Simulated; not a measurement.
# Sb8K4, r2SCAN: a self-consistent calculation at fixed positions

Program: an electronic-structure code (development build), plane waves with its own PAW datasets. The cell is a slab in vacuum. It was generated, and needn't be a real material.

## Input

Lengths are in Å, energies in eV and positions fractional. Keys for the starting density, mixing and convergence are left out.

```yaml
crystal:
  lattice:
    - [8.01597, 0.0, 0.0]
    - [0.002688, 12.992198, 0.0]
    - [0.0, 0.0, 21.99778034]
  atoms:
    - { symbol: Sb, position: [0.763873, 0.005943, 0.49495774] }
    - { symbol: Sb, position: [0.739925, 0.493145, 0.48946832] }
    - { symbol: K, position: [0.257348, 0.07699, 0.58898657] }
    - { symbol: K, position: [0.256235, 0.546453, 0.39312453] }
    - { symbol: K, position: [0.229115, 0.437596, 0.61359738] }
    - { symbol: K, position: [0.255228, 0.946582, 0.38767821] }
    - { symbol: Sb, position: [0.493424, 0.24599, 0.44754548] }
    - { symbol: Sb, position: [0.496429, 0.752207, 0.55346571] }
    - { symbol: Sb, position: [0.741363, 0.273409, 0.5994449] }
    - { symbol: Sb, position: [0.016944, 0.755178, 0.55265427] }
    - { symbol: Sb, position: [0.005553, 0.240506, 0.44269758] }
    - { symbol: Sb, position: [0.714023, 0.748442, 0.38640262] }
kpoints:
  mp_grid: { grid: [3, 2, 1], shift: [0.0, 0.0, 0.0] }
magnetization:
  spin_polarized: false
scf:
  occupations: { method: fermi_dirac }
  lower_state_search: "off"
hamiltonian:
  pseudopotentials: { kind: paw }
  xc: r2scan
efield:
  axis: 3
  dipole_correction: true
  amplitude: 0.282
basis:
  ecutwfc: 500
```

## Result

- Free energy: -58152.8902 eV per cell, -4846.0742 eV per atom (its zero depends on the PAW datasets)
- Energy extrapolated to zero smearing: -58152.6526 eV per cell
- Valence electrons: 156
- k-points at the start of the run: 4
- Spin: not polarised

Electrons near each atom are the smooth valence density's integral over a sphere (radii in Å: Sb 1.40, K 1.40). The spheres may overlap, only waves up to 11 Å⁻¹ are summed, and the values aren't ionic charges.

| Atom | Electrons |
|---|---|
| Sb 1 | 12.72 |
| Sb 2 | 12.73 |
| K 3 | 7.76 |
| K 4 | 7.76 |
| K 5 | 7.76 |
| K 6 | 7.76 |
| Sb 7 | 12.77 |
| Sb 8 | 12.75 |
| Sb 9 | 12.80 |
| Sb 10 | 12.77 |
| Sb 11 | 12.78 |
| Sb 12 | 12.80 |

Long-wave Fourier components of the smooth valence density, as its integral over the cell times exp(-iG·r), in electrons:

| h k l | d, Å | Re | Im |
|---|---|---|---|
| 0 0 1 | 21.998 | -137 | -3.82 |
| 0 1 0 | 12.992 | -0.75 | -2.83 |
| 0 1 1 | 11.187 | 5.70 | 1.30 |
| 0 1 -1 | 11.187 | -6.04 | 5.46 |
| 0 0 2 | 10.999 | 88.3 | 4.77 |
| 0 1 2 | 8.395 | -0.72 | -2.09 |
| 0 1 -2 | 8.395 | 5.31 | -6.40 |
| 1 0 0 | 8.016 | -3.52 | 21.0 |
| 1 0 1 | 7.532 | 4.35 | -19.3 |
| 1 0 -1 | 7.532 | 1.10 | -23.3 |
| 0 0 3 | 7.333 | -31.7 | -2.35 |
| 1 1 0 | 6.823 | 1.89 | -4.62 |
| 1 -1 0 | 6.821 | 1.49 | 0.88 |
| 1 1 1 | 6.516 | -6.02 | 13.3 |

This state isn't known to be the ground state.
